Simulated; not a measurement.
# CrPt3, a composed functional: a self-consistent calculation at fixed positions

Program: an electronic-structure code (development build), plane waves with its own PAW datasets. The cell is a crystal's, with a point defect. It was generated, and needn't be a real material.

## Input

Lengths are in Å, energies in eV and positions fractional. Keys for the starting density, mixing and convergence are left out.

```yaml
crystal:
  lattice:
    - [3.925998, -0.098567, -0.13097]
    - [-0.098567, 3.673945, -0.162857]
    - [-0.13097, -0.162857, 3.981533]
  atoms:
    - { symbol: Cr, position: [0.937908, 0.469041, 0.456436], spin: 3.0 }
    - { symbol: Pt, position: [0.526132, 0.996954, 0.488657] }
    - { symbol: Pt, position: [0.541352, 0.52443, 0.065396] }
    - { symbol: Pt, position: [0.012635, 0.941964, 0.041456] }
kpoints:
  mp_grid: { grid: [5, 5, 5], shift: [0.0, 0.5, 0.0] }
magnetization:
  spin_polarized: true
scf:
  occupations: { method: fermi_dirac, width: 0.0153 }
hamiltonian:
  pseudopotentials: { kind: paw }
  xc: { exchange: { slater: 0.32, rpbe: 0.68 }, correlation: pbesol }
basis:
  ecutwfc: 420
```

## Result

- Free energy: -40646.1126 eV per cell, -10161.5281 eV per atom (its zero depends on the PAW datasets)
- Energy extrapolated to zero smearing: -40646.1114 eV per cell
- Valence electrons: 68
- k-points at the start of the run: 63
- Spin: collinear
- Total spin moment of the cell: about 2.3 μB

Electrons near each atom are the smooth valence density's integral over a sphere (radii in Å: Cr 1.40, Pt 1.40). The spheres may overlap, only waves up to 11 Å⁻¹ are summed, and the values aren't ionic charges. The spin moments are the program's own, from other spheres that don't overlap.

| Atom | Electrons | Spin moment, μB |
|---|---|---|
| Cr 1 | 14.13 | 1.96 |
| Pt 2 | 17.46 | 0.00 |
| Pt 3 | 17.68 | -0.02 |
| Pt 4 | 17.41 | 0.00 |

Long-wave Fourier components of the smooth valence density, as the integral over the cell of the density times exp(-iG·r), in electrons:

| h k l | d, Å | Re | Im |
|---|---|---|---|
| 0 0 1 | 3.963 | 1.26 | -12.7 |
| 1 0 0 | 3.915 | -2.57 | 8.68 |
| 0 1 0 | 3.660 | 1.68 | 4.66 |
| 1 0 -1 | 2.888 | 1.04 | -3.19 |
| 0 1 -1 | 2.815 | -2.82 | 3.16 |
| 1 -1 0 | 2.752 | 0.43 | -5.29 |
| 1 0 1 | 2.693 | 4.48 | -3.51 |
| 1 1 0 | 2.602 | 1.26 | -4.49 |
| 0 1 1 | 2.579 | -0.36 | 8.93 |
| 1 1 -1 | 2.292 | 29.5 | 4.70 |
| 1 -1 1 | 2.279 | 27.2 | -6.40 |
| 1 -1 -1 | 2.243 | 29.6 | -1.61 |
| 1 1 1 | 2.074 | 22.5 | -0.14 |
| 0 0 2 | 1.982 | 21.4 | -3.40 |

This state isn't known to be the ground state.
